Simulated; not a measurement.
# TmRh2Ge2, BLYP: a self-consistent calculation at fixed positions

Program: an electronic-structure code (development build), plane waves with its own PAW datasets. The cell matches entry 1538023 of the Crystallography Open Database, at 1.020 times its volume per atom.

## Input

Lengths are in Å, energies in eV and positions fractional. Keys for the starting density, mixing and convergence are left out.

```yaml
crystal:
  lattice:
    - [0.0, 4.090139, 0.0]
    - [4.090139, 0.0, 0.0]
    - [2.045069, 2.045069, -5.098329]
  atoms:
    - { symbol: Tm, position: [0.0, 0.0, 0.0] }
    - { symbol: Rh, position: [0.75, 0.25, 0.5] }
    - { symbol: Rh, position: [0.25, 0.75, 0.5] }
    - { symbol: Ge, position: [0.375, 0.375, 0.25] }
    - { symbol: Ge, position: [0.625, 0.625, 0.75] }
kpoints:
  mp_grid: { grid: [5, 5, 4], shift: [0.0, 0.0, 0.0] }
magnetization:
  spin_polarized: false
scf:
  occupations: { method: fermi_dirac, width: 0.0327 }
  lower_state_search: "off"
hamiltonian:
  pseudopotentials: { kind: paw }
  xc: blyp
basis:
  ecutwfc: 420
```

## Result

- Free energy: -34382.2320 eV per cell, -6876.4464 eV per atom (its zero depends on the PAW datasets)
- Energy extrapolated to zero smearing: -34382.1989 eV per cell
- Valence electrons: 85
- k-points at the start of the run: 33
- Spin: not polarised

Electrons near each atom are the smooth valence density's integral over a sphere (radii in Å: Tm 1.40, Rh 1.40, Ge 1.40). The spheres may overlap, only waves up to 11 Å⁻¹ are summed, and the values aren't ionic charges.

| Atom | Electrons |
|---|---|
| Tm 1 | 20.98 |
| Rh 2 | 16.58 |
| Rh 3 | 16.58 |
| Ge 4 | 13.58 |
| Ge 5 | 13.58 |

Long-wave Fourier components of the smooth valence density, as its integral over the cell times exp(-iG·r), in electrons:

| h k l | d, Å | Re | Im |
|---|---|---|---|
| 0 0 1 | 5.098 | -9.09 | 0.00 |
| 0 1 0 | 3.796 | 2.34 | 0.00 |
| 0 1 1 | 3.796 | 2.34 | 0.00 |
| 1 0 0 | 3.796 | 2.34 | 0.00 |
| 1 0 1 | 3.796 | 2.34 | 0.00 |
| 1 1 1 | 2.892 | 13.6 | 0.00 |
| 1 -1 0 | 2.892 | 13.6 | 0.00 |
| 0 1 2 | 2.614 | 27.1 | 0.00 |
| 0 1 -1 | 2.614 | 27.1 | 0.00 |
| 1 0 2 | 2.614 | 27.1 | 0.00 |
| 1 0 -1 | 2.614 | 27.1 | 0.00 |
| 0 0 2 | 2.549 | 14.9 | 0.00 |
| 1 1 0 | 2.516 | 32.2 | 0.00 |
| 1 -1 1 | 2.516 | 32.2 | 0.00 |

This state isn't known to be the ground state.
